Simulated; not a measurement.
# Nd2Si2Ru2, PBE: a self-consistent calculation at fixed positions

Program: an electronic-structure code (development build), plane waves with its own PAW datasets. The cell is strained, with displaced atoms. It was generated, and needn't be a real material.

## Input

Lengths are in Å, energies in eV and positions fractional. Keys for the starting density, mixing and convergence are left out.

```yaml
crystal:
  lattice:
    - [4.183449, 0.053374, 0.031995]
    - [0.053374, 4.194934, -0.002594]
    - [0.051892, -0.004207, 6.597587]
  atoms:
    - { symbol: Nd, position: [0.259227, 0.26569, 0.678744] }
    - { symbol: Nd, position: [0.743827, 0.75384, 0.319112] }
    - { symbol: Si, position: [0.268878, 0.240502, 0.171531] }
    - { symbol: Si, position: [0.747427, 0.746094, 0.825665] }
    - { symbol: Ru, position: [0.741629, 0.267956, 0.995548] }
    - { symbol: Ru, position: [0.258415, 0.76967, 0.994353] }
kpoints:
  mp_grid: { grid: [4, 4, 3], shift: [0.5, 0.5, 0.5] }
magnetization:
  spin_polarized: false
scf:
  occupations: { method: fermi_dirac }
  lower_state_search: "off"
hamiltonian:
  pseudopotentials: { kind: paw }
  xc: pbe
basis:
  ecutwfc: 420
```

## Result

- Free energy: -27692.1110 eV per cell, -4615.3518 eV per atom (its zero depends on the PAW datasets)
- Energy extrapolated to zero smearing: -27691.5755 eV per cell
- Valence electrons: 68
- k-points at the start of the run: 24
- Spin: not polarised

Electrons near each atom are the smooth valence density's integral over a sphere (radii in Å: Nd 1.40, Si 1.40, Ru 1.40). The spheres may overlap, only waves up to 11 Å⁻¹ are summed, and the values aren't ionic charges.

| Atom | Electrons |
|---|---|
| Nd 1 | 11.64 |
| Nd 2 | 11.62 |
| Si 3 | 3.95 |
| Si 4 | 3.99 |
| Ru 5 | 15.60 |
| Ru 6 | 15.60 |

Long-wave Fourier components of the smooth valence density, as its integral over the cell times exp(-iG·r), in electrons:

| h k l | d, Å | Re | Im |
|---|---|---|---|
| 0 0 1 | 6.597 | 21.6 | 0.87 |
| 0 1 0 | 4.194 | -0.47 | 0.03 |
| 1 0 0 | 4.182 | -2.50 | 0.02 |
| 1 0 1 | 3.557 | 10.5 | 0.06 |
| 0 1 -1 | 3.542 | -10.9 | 1.04 |
| 0 1 1 | 3.537 | 11.7 | -0.96 |
| 1 0 -1 | 3.508 | -12.3 | 0.09 |
| 0 0 2 | 3.299 | 9.77 | 1.17 |
| 1 1 0 | 3.000 | 4.05 | -1.38 |
| 1 -1 0 | 2.924 | -4.14 | -1.82 |
| 1 1 1 | 2.741 | 21.0 | -1.82 |
| 1 1 -1 | 2.720 | 22.3 | -3.08 |
| 1 -1 1 | 2.685 | -21.2 | -2.94 |
| 1 -1 -1 | 2.662 | -21.1 | -1.82 |

This state isn't known to be the ground state.
